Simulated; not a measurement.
# Ir6Ti2Zn6Rh2, PBE: a self-consistent calculation at fixed positions

Program: an electronic-structure code (development build), plane waves with its own PAW datasets. The cell is a stack of two films. It was generated, and needn't be a real material.

## Input

Lengths are in Å, energies in eV and positions fractional. Keys for the starting density, mixing and convergence are left out.

```yaml
crystal:
  lattice:
    - [3.82714, 0.019706, 0.008355]
    - [-0.019706, -3.75883, 0.101333]
    - [0.035603, -0.431797, 16.491571]
  atoms:
    - { symbol: Ir, position: [0.968608, 0.703526, 0.052041] }
    - { symbol: Ir, position: [0.996495, 0.64366, 0.28772] }
    - { symbol: Ir, position: [0.056753, 0.133675, 0.169952] }
    - { symbol: Ir, position: [0.018304, 0.121369, 0.400475] }
    - { symbol: Ir, position: [0.51921, 0.635451, 0.180269] }
    - { symbol: Ir, position: [0.484498, 0.638409, 0.402955] }
    - { symbol: Ti, position: [0.511828, 0.167299, 0.052538] }
    - { symbol: Ti, position: [0.491425, 0.125486, 0.283749] }
    - { symbol: Zn, position: [0.075949, 0.69746, 0.673414] }
    - { symbol: Zn, position: [0.032483, 0.570605, 0.908732] }
    - { symbol: Zn, position: [0.52566, 0.677303, 0.543628] }
    - { symbol: Zn, position: [0.558245, 0.609034, 0.784157] }
    - { symbol: Zn, position: [0.520606, 0.208434, 0.666886] }
    - { symbol: Zn, position: [0.585276, 0.149326, 0.90864] }
    - { symbol: Rh, position: [0.102492, 0.161257, 0.551566] }
    - { symbol: Rh, position: [0.041973, 0.160988, 0.771444] }
kpoints:
  mp_grid: { grid: [5, 5, 2], shift: [0.5, 0.5, 0.0] }
magnetization:
  spin_polarized: false
scf:
  occupations: { method: fermi_dirac }
  lower_state_search: "off"
hamiltonian:
  pseudopotentials: { kind: paw }
  xc: pbe
basis:
  ecutwfc: 420
```

## Result

- Free energy: -109333.2392 eV per cell, -6833.3275 eV per atom (its zero depends on the PAW datasets)
- Energy extrapolated to zero smearing: -109333.0635 eV per cell
- Valence electrons: 232
- k-points at the start of the run: 26
- Spin: not polarised

Electrons near each atom are the smooth valence density's integral over a sphere (radii in Å: Ir 1.40, Ti 1.40, Zn 1.40, Rh 1.40). The spheres may overlap, only waves up to 11 Å⁻¹ are summed, and the values aren't ionic charges.

| Atom | Electrons |
|---|---|
| Ir 1 | 16.12 |
| Ir 2 | 16.39 |
| Ir 3 | 16.36 |
| Ir 4 | 16.17 |
| Ir 5 | 16.39 |
| Ir 6 | 16.18 |
| Ti 7 | 11.18 |
| Ti 8 | 11.61 |
| Zn 9 | 11.67 |
| Zn 10 | 11.41 |
| Zn 11 | 11.60 |
| Zn 12 | 11.49 |
| Zn 13 | 11.61 |
| Zn 14 | 11.41 |
| Rh 15 | 16.28 |
| Rh 16 | 16.38 |

Long-wave Fourier components of the smooth valence density, as its integral over the cell times exp(-iG·r), in electrons:

| h k l | d, Å | Re | Im |
|---|---|---|---|
| 0 0 1 | 16.474 | -5.53 | -15.7 |
| 0 0 2 | 8.237 | -17.1 | -5.28 |
| 0 0 3 | 5.491 | -0.97 | -6.90 |
| 0 0 4 | 4.119 | -3.87 | -1.65 |
| 1 0 0 | 3.827 | 10.4 | -8.78 |
| 0 1 0 | 3.755 | -1.14 | -2.40 |
| 1 0 1 | 3.732 | 3.65 | 14.0 |
| 1 0 -1 | 3.724 | 3.44 | 12.6 |
| 0 1 1 | 3.704 | 8.69 | -0.36 |
| 0 1 -1 | 3.619 | -16.8 | 2.10 |
| 0 1 2 | 3.487 | 3.93 | -4.65 |
| 1 0 2 | 3.477 | -9.49 | 1.80 |
| 1 0 -2 | 3.464 | 5.19 | 1.06 |
| 0 1 -2 | 3.350 | 3.16 | 7.74 |

This state isn't known to be the ground state.
